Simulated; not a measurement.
# Cs4F8O2Au2, PBE: a self-consistent calculation at fixed positions

Program: an electronic-structure code (development build), plane waves with its own PAW datasets. The cell is a slab in vacuum. It was generated, and needn't be a real material.

## Input

Lengths are in Å, energies in eV and positions fractional. Keys for the starting density, mixing and convergence are left out.

```yaml
crystal:
  lattice:
    - [7.043508, 0.0, 0.0]
    - [-0.005257, 6.52702, 0.0]
    - [0.0, 0.0, 15.57886]
  atoms:
    - { symbol: Cs, position: [0.735636, 0.597592, 0.019797] }
    - { symbol: Cs, position: [0.23231, 0.585785, 0.142085] }
    - { symbol: F, position: [0.954377, 0.346219, 0.183938] }
    - { symbol: F, position: [0.418123, 0.412788, 0.443119] }
    - { symbol: F, position: [0.001262, 0.838743, 0.431702] }
    - { symbol: F, position: [0.527585, 0.904355, 0.1767] }
    - { symbol: F, position: [0.018346, 0.404343, 0.440176] }
    - { symbol: F, position: [0.547535, 0.315813, 0.172295] }
    - { symbol: F, position: [0.94548, 0.902711, 0.16802] }
    - { symbol: F, position: [0.396951, 0.848329, 0.430536] }
    - { symbol: Cs, position: [0.72455, 0.607043, 0.317785] }
    - { symbol: Cs, position: [0.224704, 0.082507, 0.289962] }
    - { symbol: O, position: [0.738073, 0.125425, 0.280883] }
    - { symbol: O, position: [0.232926, 0.637775, 0.31853] }
    - { symbol: Au, position: [0.74066, 0.089113, 0.172268] }
    - { symbol: Au, position: [0.204702, 0.638862, 0.437387] }
kpoints:
  mp_grid: { grid: [3, 3, 1], shift: [0.5, 0.0, 0.0] }
magnetization:
  spin_polarized: false
scf:
  occupations: { method: fermi_dirac, width: 0.1082 }
  lower_state_search: "off"
hamiltonian:
  pseudopotentials: { kind: paw }
  xc: pbe
basis:
  ecutwfc: 420
```

## Result

- Free energy: -56574.7919 eV per cell, -3535.9245 eV per atom (its zero depends on the PAW datasets)
- Energy extrapolated to zero smearing: -56574.5977 eV per cell
- Valence electrons: 142
- k-points at the start of the run: 5
- Spin: not polarised

Electrons near each atom are the smooth valence density's integral over a sphere (radii in Å: Cs 1.40, F 0.96, O 0.95, Au 1.40). The spheres may overlap, only waves up to 11 Å⁻¹ are summed, and the values aren't ionic charges.

| Atom | Electrons |
|---|---|
| Cs 1 | 6.66 |
| Cs 2 | 6.71 |
| F 3 | 6.66 |
| F 4 | 6.59 |
| F 5 | 6.66 |
| F 6 | 6.73 |
| F 7 | 6.62 |
| F 8 | 6.69 |
| F 9 | 6.75 |
| F 10 | 6.67 |
| Cs 11 | 6.69 |
| Cs 12 | 6.71 |
| O 13 | 5.71 |
| O 14 | 5.58 |
| Au 15 | 18.78 |
| Au 16 | 18.27 |

Long-wave Fourier components of the smooth valence density, as its integral over the cell times exp(-iG·r), in electrons:

| h k l | d, Å | Re | Im |
|---|---|---|---|
| 0 0 1 | 15.579 | -17.5 | -94.6 |
| 0 0 2 | 7.789 | -9.86 | 1.88 |
| 1 0 0 | 7.043 | 5.99 | -0.22 |
| 0 1 0 | 6.527 | -6.30 | 12.0 |
| 1 0 1 | 6.418 | 0.46 | 33.5 |
| 1 0 -1 | 6.418 | -14.5 | 38.2 |
| 0 1 1 | 6.020 | 14.0 | -24.0 |
| 0 1 -1 | 6.020 | 15.9 | -9.05 |
| 1 0 2 | 5.224 | 35.2 | -16.8 |
| 1 0 -2 | 5.224 | -27.2 | -27.6 |
| 0 0 3 | 5.193 | -38.5 | -25.4 |
| 0 1 2 | 5.003 | -46.6 | 1.15 |
| 0 1 -2 | 5.003 | -5.03 | 40.7 |
| 1 -1 0 | 4.789 | -27.2 | 18.0 |

This state isn't known to be the ground state.
